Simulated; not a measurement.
# N4H8MnCl2, PBEsol: a self-consistent calculation at fixed positions

Program: an electronic-structure code (development build), plane waves with its own PAW datasets. The cell is a crystal's, with a point defect. It was generated, and needn't be a real material.

## Input

Lengths are in Å, energies in eV and positions fractional. Keys for the starting density, mixing and convergence are left out.

```yaml
crystal:
  lattice:
    - [4.573825, 4.035461, 0.000357]
    - [4.572172, -4.033587, -8.1e-05]
    - [1.154657, 1.0e-05, -4.166258]
  atoms:
    - { symbol: "N", position: [0.246837, 0.845063, 0.596838] }
    - { symbol: H, position: [0.143908, 0.735488, 0.403554] }
    - { symbol: "N", position: [0.744394, 0.14539, 0.391356] }
    - { symbol: "N", position: [0.853872, 0.24199, 0.608568] }
    - { symbol: "N", position: [0.31798, 0.994313, 0.457798] }
    - { symbol: H, position: [0.014792, 0.669386, 0.539675] }
    - { symbol: H, position: [0.661501, 0.998411, 0.516342] }
    - { symbol: H, position: [0.996729, 0.347195, 0.492149] }
    - { symbol: Mn, position: [0.991641, 0.990656, 0.018281] }
    - { symbol: Cl, position: [0.290377, 0.273509, 0.991686] }
    - { symbol: Cl, position: [0.712258, 0.713135, 0.00062] }
    - { symbol: H, position: [0.374886, 0.735717, 0.686949] }
    - { symbol: H, position: [0.264253, 0.637058, 0.280454] }
    - { symbol: H, position: [0.642727, 0.261134, 0.286643] }
    - { symbol: H, position: [0.724844, 0.358121, 0.694656] }
kpoints:
  mp_grid: { grid: [3, 3, 4], shift: [0.5, 0.5, 0.0] }
magnetization:
  spin_polarized: false
scf:
  occupations: { method: fermi_dirac }
  lower_state_search: "off"
hamiltonian:
  pseudopotentials: { kind: paw }
  xc: pbesol
basis:
  ecutwfc: 420
```

## Result

- Free energy: -7622.7490 eV per cell, -508.1833 eV per atom (its zero depends on the PAW datasets)
- Energy extrapolated to zero smearing: -7622.5929 eV per cell
- Valence electrons: 57
- k-points at the start of the run: 19
- Spin: not polarised

Electrons near each atom are the smooth valence density's integral over a sphere (radii in Å: N 1.02, H 0.66, Mn 1.40, Cl 1.28). The spheres may overlap, only waves up to 11 Å⁻¹ are summed, and the values aren't ionic charges.

| Atom | Electrons |
|---|---|
| N 1 | 6.09 |
| H 2 | 0.76 |
| N 3 | 5.35 |
| N 4 | 5.23 |
| N 5 | 5.75 |
| H 6 | 0.59 |
| H 7 | 0.84 |
| H 8 | 0.77 |
| Mn 9 | 14.01 |
| Cl 10 | 6.14 |
| Cl 11 | 6.12 |
| H 12 | 0.86 |
| H 13 | 0.58 |
| H 14 | 1.02 |
| H 15 | 0.89 |

Long-wave Fourier components of the smooth valence density, as its integral over the cell times exp(-iG·r), in electrons:

| h k l | d, Å | Re | Im |
|---|---|---|---|
| 1 0 0 | 5.953 | 11.8 | 0.26 |
| 0 1 0 | 5.950 | 19.7 | -2.64 |
| 1 1 0 | 4.407 | 13.1 | -3.17 |
| 0 0 1 | 4.166 | 5.12 | -0.29 |
| 1 -1 0 | 4.035 | 6.62 | -1.13 |
| 1 0 1 | 3.745 | 9.40 | 2.19 |
| 0 1 1 | 3.745 | 1.93 | 0.17 |
| 1 1 1 | 3.535 | 2.20 | 5.05 |
| 1 0 -1 | 3.156 | 6.48 | 1.04 |
| 0 1 -1 | 3.156 | 3.72 | 4.50 |
| 2 0 0 | 2.976 | -5.89 | 5.40 |
| 0 2 0 | 2.975 | -0.17 | -0.08 |
| 1 -1 -1 | 2.898 | 25.5 | 2.42 |
| 1 -1 1 | 2.898 | 26.0 | -0.87 |

This state isn't known to be the ground state.
